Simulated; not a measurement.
# Ho3Se3Ru2PrGe2, RPBE: a self-consistent calculation at fixed positions

Program: an electronic-structure code (development build), plane waves with its own PAW datasets. The cell is a stack of two films. It was generated, and needn't be a real material.

## Input

Lengths are in Å, energies in eV and positions fractional. Keys for the starting density, mixing and convergence are left out.

```yaml
crystal:
  lattice:
    - [4.328716, 0.004435, 0.04028]
    - [0.004435, 4.066789, -0.151136]
    - [0.136345, -0.511586, 14.054063]
  atoms:
    - { symbol: Ho, position: [0.587672, 0.36458, 0.104765], spin: 4.0 }
    - { symbol: Ho, position: [0.064753, 0.863096, 0.273777], spin: 4.0 }
    - { symbol: Ho, position: [0.605048, 0.355233, 0.48051], spin: 4.0 }
    - { symbol: Se, position: [0.047397, 0.868658, 0.09791], spin: 0.0 }
    - { symbol: Se, position: [0.548239, 0.368879, 0.292803], spin: 0.0 }
    - { symbol: Se, position: [0.094219, 0.858311, 0.480243], spin: 0.0 }
    - { symbol: Ru, position: [0.771271, 0.695479, 0.931234], spin: 2.0 }
    - { symbol: Ru, position: [0.313117, 0.177672, 0.93558], spin: 2.0 }
    - { symbol: Pr, position: [0.789512, 0.22434, 0.750709], spin: 2.0 }
    - { symbol: Ge, position: [0.300485, 0.702268, 0.647133], spin: 0.0 }
    - { symbol: Ge, position: [0.35146, 0.714469, 0.836686], spin: 0.0 }
kpoints:
  mp_grid: { grid: [4, 5, 2], shift: [0.5, 0.0, 0.5] }
magnetization:
  spin_polarized: true
scf:
  occupations: { method: fermi_dirac }
hamiltonian:
  pseudopotentials: { kind: paw }
  xc: rpbe
basis:
  ecutwfc: 420
```

## Result

- Free energy: -77744.4302 eV per cell, -7067.6755 eV per atom (its zero depends on the PAW datasets)
- Energy extrapolated to zero smearing: -77744.1309 eV per cell
- Valence electrons: 184
- k-points at the start of the run: 20
- Spin: collinear
- Total spin moment of the cell: about 12.4 μB

Electrons near each atom are the smooth valence density's integral over a sphere (radii in Å: Ho 1.40, Se 1.40, Ru 1.40, Pr 1.40, Ge 1.40). The spheres may overlap, only waves up to 11 Å⁻¹ are summed, and the values aren't ionic charges. The spin moments are the program's own, from other spheres that don't overlap.

| Atom | Electrons | Spin moment, μB |
|---|---|---|
| Ho 1 | 19.04 | 3.55 |
| Ho 2 | 19.03 | 3.39 |
| Ho 3 | 18.91 | 3.43 |
| Se 4 | 15.29 | 0.00 |
| Se 5 | 15.29 | -0.01 |
| Se 6 | 15.18 | 0.00 |
| Ru 7 | 15.11 | -0.07 |
| Ru 8 | 15.16 | -0.03 |
| Pr 9 | 10.42 | 2.03 |
| Ge 10 | 12.88 | -0.01 |
| Ge 11 | 13.54 | 0.00 |

Long-wave Fourier components of the smooth valence density, as its integral over the cell times exp(-iG·r), in electrons:

| h k l | d, Å | Re | Im |
|---|---|---|---|
| 0 0 1 | 14.024 | 13.4 | -13.5 |
| 0 0 2 | 7.012 | 10.6 | 9.77 |
| 0 0 3 | 4.675 | -14.6 | 5.72 |
| 1 0 0 | 4.328 | -12.6 | -6.17 |
| 1 0 1 | 4.158 | 6.59 | -5.68 |
| 1 0 -1 | 4.114 | -10.6 | 12.5 |
| 0 1 0 | 4.059 | -5.25 | 11.7 |
| 0 1 -1 | 3.977 | 13.0 | 4.35 |
| 0 1 1 | 3.824 | -6.81 | -2.50 |
| 1 0 2 | 3.715 | -4.23 | 0.65 |
| 1 0 -2 | 3.652 | -4.98 | 11.1 |
| 0 1 -2 | 3.630 | -1.11 | -8.33 |
| 0 0 4 | 3.506 | 8.81 | -2.19 |
| 0 1 2 | 3.406 | -2.66 | -4.66 |

This state isn't known to be the ground state. An open f shell has many self-consistent states, and a run often ends in a higher one.
